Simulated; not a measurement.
# CaMg2Tl2, PBE: a self-consistent calculation at fixed positions

Program: an electronic-structure code (development build), plane waves with its own PAW datasets. The cell is a known structure type with other elements put in, at an estimated volume. It was generated, and needn't be a real material.

## Input

Lengths are in Å, energies in eV and positions fractional. Keys for the starting density, mixing and convergence are left out.

```yaml
crystal:
  lattice:
    - [4.725074, 0.0, 0.0]
    - [-2.362537, 4.092035, 0.0]
    - [0.0, 0.0, 7.685849]
  atoms:
    - { symbol: Ca, position: [0.0, 0.0, 0.0] }
    - { symbol: Mg, position: [0.3333, 0.6667, 0.6315] }
    - { symbol: Mg, position: [0.6667, 0.3333, 0.3685] }
    - { symbol: Tl, position: [0.3333, 0.6667, 0.246] }
    - { symbol: Tl, position: [0.6667, 0.3333, 0.754] }
kpoints:
  mp_grid: { grid: [5, 5, 3], shift: [0.0, 0.0, 0.5] }
magnetization:
  spin_polarized: false
scf:
  occupations: { method: fermi_dirac }
  lower_state_search: "off"
hamiltonian:
  pseudopotentials: { kind: paw }
  xc: pbe
basis:
  ecutwfc: 420
```

## Result

- Free energy: -28552.9748 eV per cell, -5710.5950 eV per atom (its zero depends on the PAW datasets)
- Energy extrapolated to zero smearing: -28552.9055 eV per cell
- Valence electrons: 56
- k-points at the start of the run: 24
- Spin: not polarised

Electrons near each atom are the smooth valence density's integral over a sphere (radii in Å: Ca 1.40, Mg 1.40, Tl 1.40). The spheres may overlap, only waves up to 11 Å⁻¹ are summed, and the values aren't ionic charges.

| Atom | Electrons |
|---|---|
| Ca 1 | 8.35 |
| Mg 2 | 8.88 |
| Mg 3 | 8.88 |
| Tl 4 | 11.39 |
| Tl 5 | 11.39 |

Long-wave Fourier components of the smooth valence density, as its integral over the cell times exp(-iG·r), in electrons:

| h k l | d, Å | Re | Im |
|---|---|---|---|
| 0 0 1 | 7.686 | -3.16 | 0.00 |
| 0 1 0 | 4.092 | -10.1 | 0.00 |
| 1 0 0 | 4.092 | -10.1 | 0.00 |
| 1 -1 0 | 4.092 | -10.1 | 0.00 |
| 0 0 2 | 3.843 | -11.9 | 0.00 |
| 0 1 1 | 3.612 | 15.8 | 0.00 |
| 0 1 -1 | 3.612 | 6.74 | 0.00 |
| 1 0 1 | 3.612 | 6.74 | 0.00 |
| 1 0 -1 | 3.612 | 15.8 | 0.00 |
| 1 -1 1 | 3.612 | 15.8 | 0.00 |
| 1 -1 -1 | 3.612 | 6.75 | 0.00 |
| 0 1 2 | 2.801 | 24.5 | 0.00 |
| 0 1 -2 | 2.801 | -0.19 | 0.00 |
| 1 0 2 | 2.801 | -0.19 | 0.00 |

This state isn't known to be the ground state.
